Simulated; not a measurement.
# Ag2Ce2, r2SCAN +U: a self-consistent calculation at fixed positions

Program: an electronic-structure code (development build), plane waves with its own PAW datasets. The cell matches entry 1509184 of the Crystallography Open Database, at 1.037 times its volume per atom.

## Input

Lengths are in Å, energies in eV and positions fractional. Keys for the starting density, mixing and convergence are left out.

```yaml
crystal:
  lattice:
    - [3.78421312, 3.78421312, 0.0]
    - [3.78421312, -3.78421312, 0.0]
    - [0.0, 0.0, 3.85708376]
  atoms:
    - { symbol: Ag, position: [0.0, 0.0, 0.0], spin: 0.0 }
    - { symbol: Ag, position: [0.5, 0.5, 0.0], spin: 0.0 }
    - { symbol: Ce, position: [0.0, 0.5, 0.5], spin: 1.0 }
    - { symbol: Ce, position: [0.5, 0.0, 0.5], spin: 1.0 }
kpoints:
  mp_grid: { grid: [4, 4, 5], shift: [0.5, 0.5, 0.5] }
magnetization:
  spin_polarized: true
scf:
  occupations: { method: fermi_dirac }
hamiltonian:
  pseudopotentials: { kind: paw }
  xc: r2scan
  hubbard:
    projectors: all-electron-ortho-atomic
    sites: [{ species: Ce, l: f, u: 5.85, j: 0.56 }]
basis:
  ecutwfc: 500
```

## Result

- Free energy: -28387.4307 eV per cell, -7096.8577 eV per atom (its zero depends on the PAW datasets)
- Energy extrapolated to zero smearing: -28387.3645 eV per cell
- Valence electrons: 62
- k-points at the start of the run: 40 (the crystal's symmetry wasn't imposed)
- Spin: collinear
- Total spin moment of the cell: about 2.9 μB

Electrons near each atom are the smooth valence density's integral over a sphere (radii in Å: Ag 1.40, Ce 1.40). The spheres may overlap, only waves up to 11 Å⁻¹ are summed, and the values aren't ionic charges. The spin moments are the program's own, from other spheres that don't overlap.

| Atom | Electrons | Spin moment, μB |
|---|---|---|
| Ag 1 | 18.10 | 0.04 |
| Ag 2 | 18.10 | 0.04 |
| Ce 3 | 9.25 | 1.19 |
| Ce 4 | 9.25 | 1.19 |

Long-wave Fourier components of the smooth valence density, as its integral over the cell times exp(-iG·r), in electrons:

| h k l | d, Å | Re | Im |
|---|---|---|---|
| 0 0 1 | 3.857 | 16.7 | 0.00 |
| 1 1 0 | 3.784 | 16.7 | 0.00 |
| 1 -1 0 | 3.784 | 16.7 | 0.00 |
| 1 1 1 | 2.701 | 30.7 | 0.00 |
| 1 1 -1 | 2.701 | 30.7 | 0.00 |
| 1 -1 1 | 2.701 | 30.7 | 0.00 |
| 1 -1 -1 | 2.701 | 30.7 | 0.00 |
| 0 2 0 | 2.676 | 30.3 | 0.00 |
| 2 0 0 | 2.676 | 30.3 | 0.00 |
| 0 2 1 | 2.199 | 14.1 | 0.00 |
| 0 2 -1 | 2.199 | 14.1 | 0.00 |
| 2 0 1 | 2.199 | 14.2 | 0.00 |
| 2 0 -1 | 2.199 | 14.2 | 0.00 |
| 2 1 1 | 2.034 | -0.03 | 0.00 |

This state isn't known to be the ground state. An open f shell has many self-consistent states, and a run often ends in a higher one.
